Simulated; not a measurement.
# Er3Li4N6Ge2, a composed functional: a self-consistent calculation at fixed positions

Program: an electronic-structure code (development build), plane waves with its own PAW datasets. The cell is a known structure type with other elements put in, then strained and with its atoms displaced. It was generated, and needn't be a real material.

## Input

Lengths are in Å, energies in eV and positions fractional. Keys for the starting density, mixing and convergence are left out.

```yaml
crystal:
  lattice:
    - [3.076094, 5.043243, 0.027771]
    - [3.082529, -5.047186, 0.028206]
    - [0.0838, 0.000183, -6.29085]
  atoms:
    - { symbol: Er, position: [0.001051, 0.014637, 0.994941] }
    - { symbol: Li, position: [0.545144, 0.176479, 0.865214] }
    - { symbol: Li, position: [0.815481, 0.46093, 0.136489] }
    - { symbol: Li, position: [0.451236, 0.801313, 0.108228] }
    - { symbol: Li, position: [0.206023, 0.58146, 0.884572] }
    - { symbol: Er, position: [0.16883, 0.783751, 0.489554] }
    - { symbol: Er, position: [0.811162, 0.193814, 0.497728] }
    - { symbol: "N", position: [0.555056, 0.831208, 0.788611] }
    - { symbol: "N", position: [0.161114, 0.454244, 0.18978] }
    - { symbol: "N", position: [0.463797, 0.142982, 0.196011] }
    - { symbol: "N", position: [0.875503, 0.519054, 0.824572] }
    - { symbol: "N", position: [0.31862, 0.305286, 0.650846] }
    - { symbol: "N", position: [0.710734, 0.718333, 0.395494] }
    - { symbol: Ge, position: [0.614651, 0.62206, 0.677049] }
    - { symbol: Ge, position: [0.388423, 0.39271, 0.333555] }
kpoints:
  mp_grid: { grid: [4, 4, 3], shift: [0.5, 0.0, 0.5] }
magnetization:
  spin_polarized: false
scf:
  occupations: { method: gaussian, width: 0.1121 }
  lower_state_search: standard
hamiltonian:
  pseudopotentials: { kind: paw }
  xc: { exchange: r2scan, correlation: pbe }
basis:
  ecutwfc: 500
```

## Result

- Free energy: -48026.4987 eV per cell, -3201.7666 eV per atom (its zero depends on the PAW datasets)
- Energy extrapolated to zero smearing: -48026.2814 eV per cell
- Valence electrons: 136
- k-points at the start of the run: 24
- Spin: not polarised

Electrons near each atom are the smooth valence density's integral over a sphere (radii in Å: Er 1.40, Li 1.40, N 1.02, Ge 1.40). The spheres may overlap, only waves up to 11 Å⁻¹ are summed, and the values aren't ionic charges.

| Atom | Electrons |
|---|---|
| Er 1 | 19.97 |
| Li 2 | 3.29 |
| Li 3 | 3.40 |
| Li 4 | 3.36 |
| Li 5 | 3.80 |
| Er 6 | 20.00 |
| Er 7 | 20.00 |
| N 8 | 5.21 |
| N 9 | 4.97 |
| N 10 | 4.82 |
| N 11 | 4.79 |
| N 12 | 4.85 |
| N 13 | 4.90 |
| Ge 14 | 14.77 |
| Ge 15 | 13.93 |

Long-wave Fourier components of the smooth valence density, as its integral over the cell times exp(-iG·r), in electrons:

| h k l | d, Å | Re | Im |
|---|---|---|---|
| 0 0 1 | 6.291 | -23.8 | 0.49 |
| 0 1 0 | 5.260 | 2.01 | 0.39 |
| 1 0 0 | 5.254 | 7.53 | 1.06 |
| 1 -1 0 | 5.045 | 10.4 | 3.63 |
| 0 1 1 | 4.043 | 0.20 | -2.75 |
| 1 0 1 | 4.040 | -4.30 | -2.99 |
| 0 1 -1 | 4.028 | 25.9 | -2.78 |
| 1 0 -1 | 4.026 | 23.9 | -1.10 |
| 1 -1 1 | 3.936 | 18.2 | 3.10 |
| 1 -1 -1 | 3.936 | 20.9 | -1.18 |
| 0 0 2 | 3.146 | 22.9 | 4.13 |
| 1 1 0 | 3.079 | 29.2 | 3.27 |
| 1 -2 0 | 2.954 | -14.6 | 2.21 |
| 2 -1 0 | 2.950 | -21.6 | -1.54 |

This state isn't known to be the ground state.
